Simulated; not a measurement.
# F2Pd, a composed functional: a self-consistent calculation at fixed positions

Program: an electronic-structure code (development build), plane waves with its own PAW datasets. The cell is a crystal's, with a point defect. It was generated, and needn't be a real material.

## Input

Lengths are in Å, energies in eV and positions fractional. Keys for the starting density, mixing and convergence are left out.

```yaml
crystal:
  lattice:
    - [-2.167011, 4.34389, 2.177055]
    - [2.183872, 0.012213, 2.16949]
    - [2.193251, 2.183649, 0.002834]
  atoms:
    - { symbol: F, position: [0.992878, 0.97091, 0.047242] }
    - { symbol: F, position: [0.480738, 0.51387, 0.025044] }
    - { symbol: Pd, position: [0.273038, 0.797673, 0.478349], spin: 1.0 }
kpoints:
  mp_grid: { grid: [2, 4, 4], shift: [0, 0, 0] }
magnetization:
  spin_polarized: true
scf:
  occupations: { method: fermi_dirac, width: 0.0114 }
hamiltonian:
  pseudopotentials: { kind: paw }
  xc:
    exchange: pbe
    correlation: pbe
    exx: { coeff: 0.324, omega: 0.287 }
basis:
  ecutwfc: 420
```

## Result

The hybrid ran on the mesh above. Its free energy and density were then corrected to a 4×7×7 mesh, by adding the change that a PBE run showed between the two meshes.

- Free energy: -8589.8059 eV per cell, -2863.2686 eV per atom (its zero depends on the PAW datasets)
- Valence electrons: 32
- k-points at the start of the run: 20
- Spin: collinear
- Total spin moment of the cell: about 2.0 μB

Electrons near each atom are the smooth valence density's integral over a sphere (radii in Å: F 0.96, Pd 1.40). The spheres may overlap, only waves up to 11 Å⁻¹ are summed, and the values aren't ionic charges. The spin moments are the program's own, from other spheres that don't overlap.

| Atom | Electrons | Spin moment, μB |
|---|---|---|
| F 1 | 6.69 | 0.21 |
| F 2 | 6.79 | 0.22 |
| Pd 3 | 17.11 | 1.37 |

Long-wave Fourier components of the smooth valence density, as the integral over the cell of the density times exp(-iG·r), in electrons:

| h k l | d, Å | Re | Im |
|---|---|---|---|
| 1 0 0 | 5.018 | -2.04 | -15.2 |
| 0 1 1 | 2.638 | -1.56 | -9.55 |
| 1 0 1 | 2.627 | -0.06 | 9.21 |
| 0 1 0 | 2.615 | 2.96 | 11.1 |
| 1 1 1 | 2.522 | 0.35 | 2.06 |
| 0 0 1 | 2.518 | -0.24 | -3.56 |
| 2 0 0 | 2.509 | 0.11 | 4.46 |
| 1 -1 0 | 2.503 | -0.09 | -1.19 |
| 1 -1 -1 | 2.184 | 16.8 | 2.38 |
| 2 0 1 | 2.175 | 16.8 | -1.83 |
| 1 1 0 | 2.170 | 16.1 | -2.50 |
| 1 0 -1 | 2.000 | 2.01 | 7.41 |
| 2 1 1 | 1.999 | 3.28 | 6.63 |
| 2 -1 0 | 1.991 | 0.11 | 5.76 |

This state isn't known to be the ground state. The atoms' spin moments are those before the correction to the finer mesh.
